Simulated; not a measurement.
# Ho2Cu4, r2SCAN: a self-consistent calculation at fixed positions

Program: an electronic-structure code (development build), plane waves with its own PAW datasets. The cell matches entry 1525314 of the Crystallography Open Database, at 1.018 times its volume per atom.

## Input

Lengths are in Å, energies in eV and positions fractional. Keys for the starting density, mixing and convergence are left out.

```yaml
crystal:
  lattice:
    - [-2.15239814, 3.39958211, 3.65605946]
    - [2.15239814, -3.39958211, 3.65605946]
    - [2.15239814, 3.39958211, -3.65605946]
  atoms:
    - { symbol: Ho, position: [0.794, 0.544, 0.25], spin: 4.0 }
    - { symbol: Ho, position: [0.206, 0.456, 0.75], spin: -4.0 }
    - { symbol: Cu, position: [0.218, 0.162, 0.056], spin: 1.0 }
    - { symbol: Cu, position: [0.606, 0.162, 0.444], spin: -1.0 }
    - { symbol: Cu, position: [0.782, 0.838, 0.944], spin: 1.0 }
    - { symbol: Cu, position: [0.394, 0.838, 0.556], spin: -1.0 }
kpoints:
  mp_grid: { grid: [4, 5, 5], shift: [0.0, 0.0, 0.0] }
magnetization:
  spin_polarized: true
scf:
  occupations: { method: tetrahedron }
hamiltonian:
  pseudopotentials: { kind: paw }
  xc: r2scan
basis:
  ecutwfc: 500
```

## Result

- Free energy: -49190.4311 eV per cell, -8198.4052 eV per atom (its zero depends on the PAW datasets)
- Valence electrons: 118
- k-points at the start of the run: 51
- Spin: collinear
- Total spin moment of the cell: about 0.0 μB

Electrons near each atom are the smooth valence density's integral over a sphere (radii in Å: Ho 1.40, Cu 1.40). The spheres may overlap, only waves up to 11 Å⁻¹ are summed, and the values aren't ionic charges. The spin moments are the program's own, from other spheres that don't overlap.

| Atom | Electrons | Spin moment, μB |
|---|---|---|
| Ho 1 | 18.78 | 3.87 |
| Ho 2 | 18.78 | -3.87 |
| Cu 3 | 18.72 | 0.00 |
| Cu 4 | 18.72 | 0.00 |
| Cu 5 | 18.72 | 0.00 |
| Cu 6 | 18.72 | 0.00 |

Long-wave Fourier components of the smooth valence density, as its integral over the cell times exp(-iG·r), in electrons:

| h k l | d, Å | Re | Im |
|---|---|---|---|
| 0 1 -1 | 4.979 | 10.6 | 0.00 |
| 1 0 0 | 4.979 | -10.6 | 0.00 |
| 0 1 0 | 3.710 | 4.00 | 0.00 |
| 1 0 -1 | 3.710 | 4.00 | 0.00 |
| 1 1 -1 | 3.656 | -2.53 | 0.00 |
| 1 -1 1 | 3.400 | 18.0 | 0.00 |
| 0 2 -1 | 2.579 | 29.1 | 0.00 |
| 1 1 0 | 2.579 | -29.1 | 0.00 |
| 1 1 -2 | 2.579 | 29.1 | 0.00 |
| 2 0 -1 | 2.579 | -29.1 | 0.00 |
| 0 1 -2 | 2.506 | 43.8 | 0.00 |
| 1 0 1 | 2.506 | 43.8 | 0.00 |
| 1 -2 1 | 2.506 | 43.7 | 0.00 |
| 2 -1 0 | 2.506 | 43.8 | 0.00 |

This state isn't known to be the ground state. An open f shell has many self-consistent states, and a run often ends in a higher one.
